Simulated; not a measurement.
# Tl4Mo2O8, r2SCAN: a self-consistent calculation at fixed positions

Program: an electronic-structure code (development build), plane waves with its own PAW datasets. The cell is disordered. It was generated, and needn't be a real material.

## Input

Lengths are in Å, energies in eV and positions fractional. Keys for the starting density, mixing and convergence are left out.

```yaml
crystal:
  lattice:
    - [5.408533, 0.67734, -0.557982]
    - [-0.733642, 7.506698, 0.397998]
    - [-0.598409, -1.880563, 6.823728]
  atoms:
    - { symbol: Tl, position: [0.409039, 0.553518, 0.893589] }
    - { symbol: Tl, position: [0.120435, 0.84478, 0.650791] }
    - { symbol: Tl, position: [0.973979, 0.810735, 0.112966] }
    - { symbol: Tl, position: [0.83889, 0.431586, 0.372342] }
    - { symbol: Mo, position: [0.325906, 0.182512, 0.192168] }
    - { symbol: Mo, position: [0.547177, 0.820705, 0.378163] }
    - { symbol: O, position: [0.527255, 0.918935, 0.941538] }
    - { symbol: O, position: [0.272354, 0.20641, 0.813731] }
    - { symbol: O, position: [0.709082, 0.732547, 0.741686] }
    - { symbol: O, position: [0.569394, 0.062857, 0.722785] }
    - { symbol: O, position: [0.567568, 0.287663, 0.581843] }
    - { symbol: O, position: [0.935302, 0.13022, 0.872911] }
    - { symbol: O, position: [0.160063, 0.143214, 0.511663] }
    - { symbol: O, position: [0.318956, 0.520298, 0.424983] }
kpoints:
  mp_grid: { grid: [4, 3, 3], shift: [0.0, 0.5, 0.5] }
magnetization:
  spin_polarized: false
scf:
  occupations: { method: fermi_dirac, width: 0.0142 }
  lower_state_search: "off"
hamiltonian:
  pseudopotentials: { kind: paw }
  xc: r2scan
total_charge: -1
basis:
  ecutwfc: 500
```

## Result

- Free energy: -60275.5857 eV per cell, -4305.3990 eV per atom (its zero depends on the PAW datasets)
- Energy extrapolated to zero smearing: -60275.5800 eV per cell
- Valence electrons: 129
- k-points at the start of the run: 19
- Spin: not polarised

Electrons near each atom are the smooth valence density's integral over a sphere (radii in Å: Tl 1.40, Mo 1.40, O 0.95). The spheres may overlap, only waves up to 11 Å⁻¹ are summed, and the values aren't ionic charges.

| Atom | Electrons |
|---|---|
| Tl 1 | 11.13 |
| Tl 2 | 11.14 |
| Tl 3 | 11.16 |
| Tl 4 | 11.12 |
| Mo 5 | 11.87 |
| Mo 6 | 11.98 |
| O 7 | 5.33 |
| O 8 | 5.26 |
| O 9 | 5.37 |
| O 10 | 5.18 |
| O 11 | 5.26 |
| O 12 | 5.26 |
| O 13 | 5.30 |
| O 14 | 5.37 |

Long-wave Fourier components of the smooth valence density, as its integral over the cell times exp(-iG·r), in electrons:

| h k l | d, Å | Re | Im |
|---|---|---|---|
| 0 1 0 | 7.392 | 11.6 | 6.23 |
| 0 0 1 | 6.793 | -7.11 | 4.28 |
| 0 1 -1 | 5.605 | 7.95 | -4.38 |
| 1 0 0 | 5.351 | -13.2 | -10.9 |
| 1 0 -1 | 4.723 | -0.33 | 0.33 |
| 0 1 1 | 4.559 | 4.72 | 10.4 |
| 1 -1 0 | 4.383 | 14.4 | -6.38 |
| 1 1 0 | 4.288 | -7.16 | -1.91 |
| 1 1 -1 | 4.220 | 6.33 | -2.54 |
| 1 0 1 | 3.825 | 2.00 | -6.70 |
| 1 -1 -1 | 3.777 | 15.3 | 1.34 |
| 0 2 0 | 3.696 | -13.0 | 3.28 |
| 1 -1 1 | 3.595 | 5.20 | 7.80 |
| 0 2 -1 | 3.567 | -9.45 | -13.3 |

This state isn't known to be the ground state.
